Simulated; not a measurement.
# BaHf2As2O8, PBE: a self-consistent calculation at fixed positions

Program: an electronic-structure code (development build), plane waves with its own PAW datasets. The cell is a known structure type with other elements put in, at an estimated volume. It was generated, and needn't be a real material.

## Input

Lengths are in Å, energies in eV and positions fractional. Keys for the starting density, mixing and convergence are left out.

```yaml
crystal:
  lattice:
    - [5.15047, 0.0, 0.0]
    - [-2.575235, 4.460439, 0.0]
    - [0.0, -2.973622, 8.0547]
  atoms:
    - { symbol: Ba, position: [0.0, 0.0, 0.0] }
    - { symbol: Hf, position: [0.17014, 0.34028, 0.51042] }
    - { symbol: Hf, position: [0.82986, 0.65972, 0.48958] }
    - { symbol: As, position: [0.42524, 0.85058, 0.27582] }
    - { symbol: As, position: [0.57476, 0.14942, 0.72418] }
    - { symbol: O, position: [0.35475, 0.7096, 0.06435] }
    - { symbol: O, position: [0.64525, 0.2904, 0.93565] }
    - { symbol: O, position: [0.13106, 0.56702, 0.34428] }
    - { symbol: O, position: [0.77726, 0.90832, 0.34428] }
    - { symbol: O, position: [0.43596, 0.21322, 0.34428] }
    - { symbol: O, position: [0.86894, 0.43298, 0.65572] }
    - { symbol: O, position: [0.22274, 0.09168, 0.65572] }
    - { symbol: O, position: [0.56404, 0.78678, 0.65572] }
kpoints:
  mp_grid: { grid: [4, 4, 3], shift: [0.0, 0.5, 0.0] }
magnetization:
  spin_polarized: false
scf:
  occupations: { method: fermi_dirac }
  lower_state_search: "off"
hamiltonian:
  pseudopotentials: { kind: paw }
  xc: pbe
basis:
  ecutwfc: 420
```

## Result

- Free energy: -51647.8979 eV per cell, -3972.9152 eV per atom (its zero depends on the PAW datasets)
- Energy extrapolated to zero smearing: -51647.8260 eV per cell
- Valence electrons: 140
- k-points at the start of the run: 24
- Spin: not polarised

Electrons near each atom are the smooth valence density's integral over a sphere (radii in Å: Ba 1.40, Hf 1.40, As 1.40, O 0.95). The spheres may overlap, only waves up to 11 Å⁻¹ are summed, and the values aren't ionic charges.

| Atom | Electrons |
|---|---|
| Ba 1 | 7.28 |
| Hf 2 | 24.47 |
| Hf 3 | 24.47 |
| As 4 | 16.27 |
| As 5 | 16.27 |
| O 6 | 5.71 |
| O 7 | 5.71 |
| O 8 | 5.83 |
| O 9 | 5.83 |
| O 10 | 5.83 |
| O 11 | 5.83 |
| O 12 | 5.83 |
| O 13 | 5.83 |

Long-wave Fourier components of the smooth valence density, as its integral over the cell times exp(-iG·r), in electrons:

| h k l | d, Å | Re | Im |
|---|---|---|---|
| 0 0 1 | 8.055 | -53.2 | 0.00 |
| 0 1 -1 | 4.386 | -2.63 | 0.00 |
| 1 0 0 | 4.386 | -2.63 | 0.00 |
| 1 -1 0 | 4.386 | -2.64 | 0.00 |
| 0 1 0 | 4.184 | -4.08 | 0.00 |
| 1 0 -1 | 4.184 | -4.08 | 0.00 |
| 1 -1 1 | 4.184 | -4.10 | 0.00 |
| 0 0 2 | 4.027 | 19.6 | 0.00 |
| 1 0 1 | 3.588 | -27.9 | 0.00 |
| 1 -1 -1 | 3.588 | -27.9 | 0.00 |
| 0 1 -2 | 3.588 | -27.9 | 0.00 |
| 0 1 1 | 3.278 | 40.7 | 0.00 |
| 1 0 -2 | 3.278 | 40.7 | 0.00 |
| 1 -1 2 | 3.278 | 40.7 | 0.00 |

This state isn't known to be the ground state.
